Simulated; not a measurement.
# Na6Mo2O6N2, r2SCAN: a self-consistent calculation at fixed positions

Program: an electronic-structure code (development build), plane waves with its own PAW datasets. The cell is disordered. It was generated, and needn't be a real material.

## Input

Lengths are in Å, energies in eV and positions fractional. Keys for the starting density, mixing and convergence are left out.

```yaml
crystal:
  lattice:
    - [6.167235, -0.112332, -0.270532]
    - [-0.116882, 5.861382, 0.644801]
    - [-1.211928, -0.598792, 7.179036]
  atoms:
    - { symbol: Na, position: [0.75499, 0.831643, 0.922409] }
    - { symbol: Na, position: [0.238856, 0.748238, 0.820362] }
    - { symbol: Na, position: [0.925534, 0.104565, 0.61929] }
    - { symbol: Na, position: [0.19729, 0.63666, 0.219613] }
    - { symbol: Mo, position: [0.653367, 0.493653, 0.205433], spin: 2.0 }
    - { symbol: Mo, position: [0.052667, 0.10564, 0.249372], spin: -2.0 }
    - { symbol: O, position: [0.703581, 0.442963, 0.532101] }
    - { symbol: O, position: [0.727725, 0.245017, 0.846951] }
    - { symbol: O, position: [0.540609, 0.15985, 0.546789] }
    - { symbol: O, position: [0.921862, 0.391028, 0.026508] }
    - { symbol: Na, position: [0.584166, 0.983809, 0.262827] }
    - { symbol: Na, position: [0.288268, 0.250449, 0.949616] }
    - { symbol: "N", position: [0.985641, 0.435905, 0.425221] }
    - { symbol: "N", position: [0.213442, 0.409884, 0.631121] }
    - { symbol: O, position: [0.320195, 0.090496, 0.65575] }
    - { symbol: O, position: [0.328526, 0.333869, 0.434176] }
kpoints:
  mp_grid: { grid: [3, 3, 3], shift: [0.0, 0.0, 0.5] }
magnetization:
  spin_polarized: true
scf:
  occupations: { method: fermi_dirac }
hamiltonian:
  pseudopotentials: { kind: paw }
  xc: r2scan
basis:
  ecutwfc: 500
```

## Result

- Free energy: -23020.5560 eV per cell, -1438.7848 eV per atom (its zero depends on the PAW datasets)
- Energy extrapolated to zero smearing: -23020.4794 eV per cell
- Valence electrons: 128
- k-points at the start of the run: 14
- Spin: collinear
- Total spin moment of the cell: about 0.0 μB

Electrons near each atom are the smooth valence density's integral over a sphere (radii in Å: Na 1.40, Mo 1.40, O 0.95, N 1.02). The spheres may overlap, only waves up to 11 Å⁻¹ are summed, and the values aren't ionic charges. The spin moments are the program's own, from other spheres that don't overlap.

| Atom | Electrons | Spin moment, μB |
|---|---|---|
| Na 1 | 8.28 | 0.00 |
| Na 2 | 8.28 | 0.01 |
| Na 3 | 8.43 | 0.00 |
| Na 4 | 8.44 | 0.00 |
| Mo 5 | 12.24 | 2.38 |
| Mo 6 | 12.25 | -2.39 |
| O 7 | 5.35 | 0.35 |
| O 8 | 5.34 | -0.08 |
| O 9 | 5.37 | 0.38 |
| O 10 | 5.47 | 0.06 |
| Na 11 | 8.39 | -0.01 |
| Na 12 | 8.38 | 0.02 |
| N 13 | 4.48 | -0.17 |
| N 14 | 4.38 | -0.36 |
| O 15 | 5.44 | -0.31 |
| O 16 | 5.44 | 0.23 |

Long-wave Fourier components of the smooth valence density, as its integral over the cell times exp(-iG·r), in electrons:

| h k l | d, Å | Re | Im |
|---|---|---|---|
| 0 0 1 | 7.145 | -0.78 | -10.7 |
| 1 0 0 | 6.036 | 3.84 | -0.85 |
| 0 1 0 | 5.891 | -2.00 | -26.5 |
| 1 0 -1 | 5.166 | -2.35 | 4.26 |
| 0 1 1 | 4.593 | 0.82 | 24.0 |
| 0 1 -1 | 4.500 | -3.79 | 5.06 |
| 1 -1 0 | 4.297 | 0.43 | 1.80 |
| 1 0 1 | 4.203 | 7.32 | 2.33 |
| 1 1 0 | 4.139 | 0.88 | -2.78 |
| 1 -1 -1 | 3.978 | -0.46 | 6.35 |
| 1 1 -1 | 3.796 | 6.05 | -2.33 |
| 0 0 2 | 3.572 | -9.90 | -1.30 |
| 1 -1 1 | 3.444 | 3.35 | -1.20 |
| 1 1 1 | 3.400 | -10.2 | -0.79 |

This state isn't known to be the ground state.
